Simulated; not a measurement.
# SrBi2O5F, a composed functional: a self-consistent calculation at fixed positions

Program: an electronic-structure code (development build), plane waves with its own PAW datasets. The cell is a crystal's, with a point defect. It was generated, and needn't be a real material.

## Input

Lengths are in Å, energies in eV and positions fractional. Keys for the starting density, mixing and convergence are left out.

```yaml
crystal:
  lattice:
    - [2.821736, 4.861515, 0.181909]
    - [-2.581604, 4.722874, 0.159586]
    - [0.021515, 0.190024, 5.100799]
  atoms:
    - { symbol: Sr, position: [0.99143, 0.021385, 0.002129] }
    - { symbol: Bi, position: [0.326024, 0.355547, 0.468719] }
    - { symbol: Bi, position: [0.686146, 0.662974, 0.499703] }
    - { symbol: O, position: [0.565975, 0.439608, 0.28206] }
    - { symbol: F, position: [0.989945, 0.662543, 0.22807] }
    - { symbol: O, position: [0.386055, 0.98989, 0.318688] }
    - { symbol: O, position: [0.059269, 0.348247, 0.75167] }
    - { symbol: O, position: [0.368219, 0.639159, 0.705084] }
    - { symbol: O, position: [0.650206, 0.995077, 0.771191] }
kpoints:
  mp_grid: { grid: [2, 3, 2], shift: [0, 0, 0] }
magnetization:
  spin_polarized: false
scf:
  occupations: { method: methfessel_paxton, width: 0.0111 }
hamiltonian:
  pseudopotentials: { kind: paw }
  xc: { preset: r2scan0, exx: 0.315 }
total_charge: -1
basis:
  ecutwfc: 500
```

## Result

The hybrid ran on the mesh above. Its free energy and density were then corrected to a 4×4×4 mesh, by adding the change that an r2SCAN run showed between the two meshes.

- Free energy: -32004.6173 eV per cell, -3556.0686 eV per atom (its zero depends on the PAW datasets)
- Valence electrons: 78
- k-points at the start of the run: 8
- Spin: not polarised

Electrons near each atom are the smooth valence density's integral over a sphere (radii in Å: Sr 1.40, Bi 1.40, O 0.95, F 0.96). The spheres may overlap, only waves up to 11 Å⁻¹ are summed, and the values aren't ionic charges.

| Atom | Electrons |
|---|---|
| Sr 1 | 8.20 |
| Bi 2 | 13.54 |
| Bi 3 | 13.44 |
| O 4 | 5.95 |
| F 5 | 6.90 |
| O 6 | 5.90 |
| O 7 | 5.79 |
| O 8 | 5.81 |
| O 9 | 5.69 |

Long-wave Fourier components of the smooth valence density, as its integral over the cell times exp(-iG·r), in electrons:

| h k l | d, Å | Re | Im |
|---|---|---|---|
| 0 0 1 | 5.091 | -18.6 | -2.49 |
| 1 0 0 | 4.805 | -7.12 | -1.76 |
| 1 1 0 | 4.778 | -8.79 | 2.71 |
| 0 1 0 | 4.602 | -9.66 | 3.53 |
| 1 1 1 | 3.617 | 15.0 | 1.69 |
| 1 0 1 | 3.569 | 16.2 | 3.61 |
| 0 1 1 | 3.466 | 17.8 | 1.37 |
| 1 0 -1 | 3.424 | 17.3 | 0.92 |
| 1 1 -1 | 3.364 | 10.2 | 1.82 |
| 0 1 -1 | 3.364 | 12.7 | -4.66 |
| 2 1 0 | 2.806 | 2.96 | 0.01 |
| 1 -1 0 | 2.699 | 10.9 | 2.49 |
| 1 2 0 | 2.685 | 3.58 | -1.48 |
| 0 0 2 | 2.545 | -6.06 | 4.65 |

This state isn't known to be the ground state.
